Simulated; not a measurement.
# Mo6Pt2, PBE: a self-consistent calculation at fixed positions

Program: an electronic-structure code (development build), plane waves with its own PAW datasets. The cell matches entry 1522788 of the Crystallography Open Database, at 0.996 times its volume per atom.

## Input

Lengths are in Å, energies in eV and positions fractional. Keys for the starting density, mixing and convergence are left out.

```yaml
crystal:
  lattice:
    - [4.9795085, 0.0, 0.0]
    - [0.0, 4.9795085, 0.0]
    - [0.0, 0.0, 4.9795085]
  atoms:
    - { symbol: Mo, position: [0.25, 0.0, 0.5], spin: 2, spin_axis: [0.44721, 0.0, 0.89443] }
    - { symbol: Mo, position: [0.5, 0.75, 0.0], spin: 2, spin_axis: [0.44721, 0.0, -0.89443] }
    - { symbol: Mo, position: [0.75, 0.0, 0.5], spin: 2, spin_axis: [0.44721, 0.0, 0.89443] }
    - { symbol: Mo, position: [0.5, 0.25, 0.0], spin: 2, spin_axis: [0.44721, 0.0, -0.89443] }
    - { symbol: Mo, position: [0.0, 0.5, 0.75], spin: 2, spin_axis: [0.44721, 0.0, 0.89443] }
    - { symbol: Mo, position: [0.0, 0.5, 0.25], spin: 2, spin_axis: [0.44721, 0.0, -0.89443] }
    - { symbol: Pt, position: [0.0, 0.0, 0.0] }
    - { symbol: Pt, position: [0.5, 0.5, 0.5] }
kpoints:
  mp_grid: { grid: [4, 4, 4], shift: [0.0, 0.0, 0.0] }
magnetization:
  noncollinear: true
  spin_orbit: false
scf:
  occupations: { method: fermi_dirac }
hamiltonian:
  pseudopotentials: { kind: paw }
  xc: pbe
basis:
  ecutwfc: 420
```

## Result

- Free energy: -54782.7964 eV per cell, -6847.8495 eV per atom (its zero depends on the PAW datasets)
- Energy extrapolated to zero smearing: -54782.6283 eV per cell
- Valence electrons: 120
- k-points at the start of the run: 18
- Spin: spinor wavefunctions, with every site's spin moment under 0.01 μB

Electrons near each atom are the smooth valence density's integral over a sphere (radii in Å: Mo 1.40, Pt 1.40). The spheres may overlap, only waves up to 11 Å⁻¹ are summed, and the values aren't ionic charges.

| Atom | Electrons |
|---|---|
| Mo 1 | 12.87 |
| Mo 2 | 12.87 |
| Mo 3 | 12.87 |
| Mo 4 | 12.87 |
| Mo 5 | 12.87 |
| Mo 6 | 12.87 |
| Pt 7 | 17.31 |
| Pt 8 | 17.31 |

Long-wave Fourier components of the smooth valence density, as its integral over the cell times exp(-iG·r), in electrons:

| h k l | d, Å | Re | Im |
|---|---|---|---|
| 0 1 1 | 3.521 | 6.77 | 0.00 |
| 0 1 -1 | 3.521 | 6.77 | 0.00 |
| 1 0 1 | 3.521 | 6.77 | 0.00 |
| 1 0 -1 | 3.521 | 6.77 | 0.00 |
| 1 1 0 | 3.521 | 6.77 | 0.00 |
| 1 -1 0 | 3.521 | 6.77 | 0.00 |
| 0 0 2 | 2.490 | 30.0 | 0.00 |
| 0 2 0 | 2.490 | 30.0 | 0.00 |
| 2 0 0 | 2.490 | 30.0 | 0.00 |
| 0 1 2 | 2.227 | 20.7 | 0.00 |
| 0 1 -2 | 2.227 | 20.7 | 0.00 |
| 0 2 1 | 2.227 | -20.7 | 0.00 |
| 0 2 -1 | 2.227 | -20.7 | 0.00 |
| 1 0 2 | 2.227 | -20.7 | 0.00 |

This state isn't known to be the ground state.
